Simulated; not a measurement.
# Co2Sb2S2B, PBE with spin-orbit coupling: a self-consistent calculation at fixed positions

Program: an electronic-structure code (development build), plane waves with its own PAW datasets. The cell is a crystal's, with a point defect. It was generated, and needn't be a real material.

## Input

Lengths are in Å, energies in eV and positions fractional. Keys for the starting density, mixing and convergence are left out.

```yaml
crystal:
  lattice:
    - [4.780798, 0.009655, 0.048907]
    - [0.011594, 5.818237, 0.072203]
    - [0.036211, 0.044516, 3.526185]
  atoms:
    - { symbol: Co, position: [0.259156, 0.990886, 0.034829], spin: 3, spin_axis: [0.01027, 0.01262, 0.99987] }
    - { symbol: Co, position: [0.701479, 0.514225, 0.48621], spin: 3, spin_axis: [0.01027, 0.01262, 0.99987] }
    - { symbol: Sb, position: [0.041624, 0.357322, 0.992235] }
    - { symbol: Sb, position: [0.949752, 0.848121, 0.534874] }
    - { symbol: S, position: [0.432438, 0.646771, 0.997622] }
    - { symbol: S, position: [0.544888, 0.139252, 0.48352] }
    - { symbol: B, position: [0.430838, 0.792491, 0.49776] }
kpoints:
  mp_grid: { grid: [4, 3, 5], shift: [0.5, 0.0, 0.5] }
magnetization:
  noncollinear: true
  spin_orbit: true
scf:
  occupations: { method: fermi_dirac }
hamiltonian:
  pseudopotentials: { kind: paw_fr }
  xc: pbe
basis:
  ecutwfc: 420
```

## Result

- Free energy: -25184.1140 eV per cell, -3597.7306 eV per atom (its zero depends on the PAW datasets)
- Energy extrapolated to zero smearing: -25184.0341 eV per cell
- Valence electrons: 79
- k-points at the start of the run: 60
- Spin: spinor wavefunctions, with every site's spin moment under 0.01 μB

Electrons near each atom are the smooth valence density's integral over a sphere (radii in Å: Co 1.39, Sb 1.40, S 1.32, B 1.15). The spheres may overlap, only waves up to 11 Å⁻¹ are summed, and the values aren't ionic charges.

| Atom | Electrons |
|---|---|
| Co 1 | 17.59 |
| Co 2 | 17.47 |
| Sb 3 | 13.30 |
| Sb 4 | 13.52 |
| S 5 | 5.94 |
| S 6 | 5.56 |
| B 7 | 3.28 |

Long-wave Fourier components of the smooth valence density, as its integral over the cell times exp(-iG·r), in electrons:

| h k l | d, Å | Re | Im |
|---|---|---|---|
| 0 1 0 | 5.817 | 0.28 | 5.15 |
| 1 0 0 | 4.780 | 7.37 | -1.52 |
| 1 1 0 | 3.700 | -0.36 | -23.9 |
| 1 -1 0 | 3.687 | 4.67 | -20.6 |
| 0 0 1 | 3.525 | -1.76 | -1.82 |
| 0 1 1 | 3.049 | 9.62 | -12.9 |
| 0 1 -1 | 2.982 | 12.0 | -10.7 |
| 0 2 0 | 2.908 | 17.7 | 11.5 |
| 1 0 1 | 2.865 | 2.49 | -26.8 |
| 1 0 -1 | 2.810 | 6.51 | -32.1 |
| 1 1 1 | 2.593 | -13.4 | -13.5 |
| 1 -1 -1 | 2.548 | -9.22 | 11.6 |
| 1 -1 1 | 2.548 | -15.0 | 14.1 |
| 1 1 -1 | 2.513 | -3.82 | -13.1 |

This state isn't known to be the ground state.
